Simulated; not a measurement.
# RbZn4Mo3, a composed functional: a self-consistent calculation at fixed positions

Program: an electronic-structure code (development build), plane waves with its own PAW datasets. The cell is a known structure type with other elements put in, at an estimated volume. It was generated, and needn't be a real material.

## Input

Lengths are in Å, energies in eV and positions fractional. Keys for the starting density, mixing and convergence are left out.

```yaml
crystal:
  lattice:
    - [4.01842752, 0.0, 0.0]
    - [0.0, 4.01842752, 0.0]
    - [0.0, 0.0, 9.97526306]
  atoms:
    - { symbol: Rb, position: [0.0, 0.0, 0.5] }
    - { symbol: Zn, position: [0.0, 0.5, 0.15912] }
    - { symbol: Zn, position: [0.5, 0.0, 0.15912] }
    - { symbol: Zn, position: [0.0, 0.5, 0.84088] }
    - { symbol: Zn, position: [0.5, 0.0, 0.84088] }
    - { symbol: Mo, position: [0.5, 0.5, 0.29233] }
    - { symbol: Mo, position: [0.5, 0.5, 0.70767] }
    - { symbol: Mo, position: [0.0, 0.0, 0.0] }
kpoints:
  mp_grid: { grid: [5, 5, 2], shift: [0.5, 0.5, 0.5] }
magnetization:
  spin_polarized: false
scf:
  occupations: { method: fermi_dirac }
  lower_state_search: "off"
hamiltonian:
  pseudopotentials: { kind: paw }
  xc: { exchange: { rpbe: 0.43, rpw86: 0.57 }, correlation: pbe }
basis:
  ecutwfc: 420
```

## Result

- Free energy: -31579.4347 eV per cell, -3947.4293 eV per atom (its zero depends on the PAW datasets)
- Energy extrapolated to zero smearing: -31579.2344 eV per cell
- Valence electrons: 99
- k-points at the start of the run: 6
- Spin: not polarised

Electrons near each atom are the smooth valence density's integral over a sphere (radii in Å: Rb 1.40, Zn 1.40, Mo 1.40). The spheres may overlap, only waves up to 11 Å⁻¹ are summed, and the values aren't ionic charges.

| Atom | Electrons |
|---|---|
| Rb 1 | 7.47 |
| Zn 2 | 11.74 |
| Zn 3 | 11.74 |
| Zn 4 | 11.74 |
| Zn 5 | 11.74 |
| Mo 6 | 12.67 |
| Mo 7 | 12.67 |
| Mo 8 | 12.72 |

Long-wave Fourier components of the smooth valence density, as its integral over the cell times exp(-iG·r), in electrons:

| h k l | d, Å | Re | Im |
|---|---|---|---|
| 0 0 1 | 9.975 | 23.0 | 0.00 |
| 0 0 2 | 4.988 | -18.9 | 0.00 |
| 0 1 0 | 4.018 | -4.31 | 0.00 |
| 1 0 0 | 4.018 | -4.31 | 0.00 |
| 0 1 1 | 3.727 | 8.89 | 0.00 |
| 0 1 -1 | 3.727 | 8.89 | 0.00 |
| 1 0 1 | 3.727 | 8.89 | 0.00 |
| 1 0 -1 | 3.727 | 8.89 | 0.00 |
| 0 0 3 | 3.325 | -19.4 | 0.00 |
| 0 1 2 | 3.129 | 26.2 | 0.00 |
| 0 1 -2 | 3.129 | 26.2 | 0.00 |
| 1 0 2 | 3.129 | 26.2 | 0.00 |
| 1 0 -2 | 3.129 | 26.2 | 0.00 |
| 1 1 0 | 2.841 | -6.96 | 0.00 |

This state isn't known to be the ground state.
